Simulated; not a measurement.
# CdWF6, PBEsol: a self-consistent calculation at fixed positions

Program: an electronic-structure code (development build), plane waves with its own PAW datasets. The cell is a known structure type with other elements put in, at an estimated volume. It was generated, and needn't be a real material.

## Input

Lengths are in Å, energies in eV and positions fractional. Keys for the starting density, mixing and convergence are left out.

```yaml
crystal:
  lattice:
    - [2.57591839, 4.46162082, 0.0]
    - [-2.57591839, 4.46162082, 0.0]
    - [0.0, -2.97441421, 4.70247423]
  atoms:
    - { symbol: Cd, position: [0.5, 0.5, 0.5] }
    - { symbol: W, position: [0.0, 0.0, 0.0] }
    - { symbol: F, position: [0.22, 0.63, 0.775] }
    - { symbol: F, position: [0.925, 0.22, 0.775] }
    - { symbol: F, position: [0.63, 0.925, 0.775] }
    - { symbol: F, position: [0.78, 0.37, 0.225] }
    - { symbol: F, position: [0.075, 0.78, 0.225] }
    - { symbol: F, position: [0.37, 0.075, 0.225] }
kpoints:
  mp_grid: { grid: [4, 4, 4], shift: [0.0, 0.0, 0.0] }
magnetization:
  spin_polarized: false
scf:
  occupations: { method: fermi_dirac, width: 0.0114 }
  lower_state_search: "off"
hamiltonian:
  pseudopotentials: { kind: paw }
  xc: pbesol
basis:
  ecutwfc: 420
```

## Result

- Free energy: -23243.0656 eV per cell, -2905.3832 eV per atom (its zero depends on the PAW datasets)
- Energy extrapolated to zero smearing: -23243.0631 eV per cell
- Valence electrons: 76
- k-points at the start of the run: 14
- Spin: not polarised

Electrons near each atom are the smooth valence density's integral over a sphere (radii in Å: Cd 1.40, W 1.40, F 0.96). The spheres may overlap, only waves up to 11 Å⁻¹ are summed, and the values aren't ionic charges.

| Atom | Electrons |
|---|---|
| Cd 1 | 18.72 |
| W 2 | 14.16 |
| F 3 | 6.79 |
| F 4 | 6.79 |
| F 5 | 6.79 |
| F 6 | 6.79 |
| F 7 | 6.79 |
| F 8 | 6.79 |

Long-wave Fourier components of the smooth valence density, as its integral over the cell times exp(-iG·r), in electrons:

| h k l | d, Å | Re | Im |
|---|---|---|---|
| 0 0 1 | 4.702 | -0.41 | 0.00 |
| 0 1 0 | 4.254 | -1.52 | 0.00 |
| 1 0 0 | 4.254 | -1.52 | 0.00 |
| 1 1 -1 | 4.254 | -1.52 | 0.00 |
| 1 1 0 | 3.771 | 27.1 | 0.00 |
| 0 1 -1 | 3.771 | 27.1 | 0.00 |
| 1 0 -1 | 3.771 | 27.1 | 0.00 |
| 0 1 1 | 2.767 | 18.0 | 0.00 |
| 1 0 1 | 2.767 | 18.0 | 0.00 |
| 1 1 -2 | 2.767 | 18.0 | 0.00 |
| 1 2 -1 | 2.576 | 4.18 | 0.00 |
| 2 1 -1 | 2.576 | 4.18 | 0.00 |
| 1 -1 0 | 2.576 | 4.18 | 0.00 |
| 0 1 -2 | 2.385 | -8.77 | 0.00 |

This state isn't known to be the ground state.
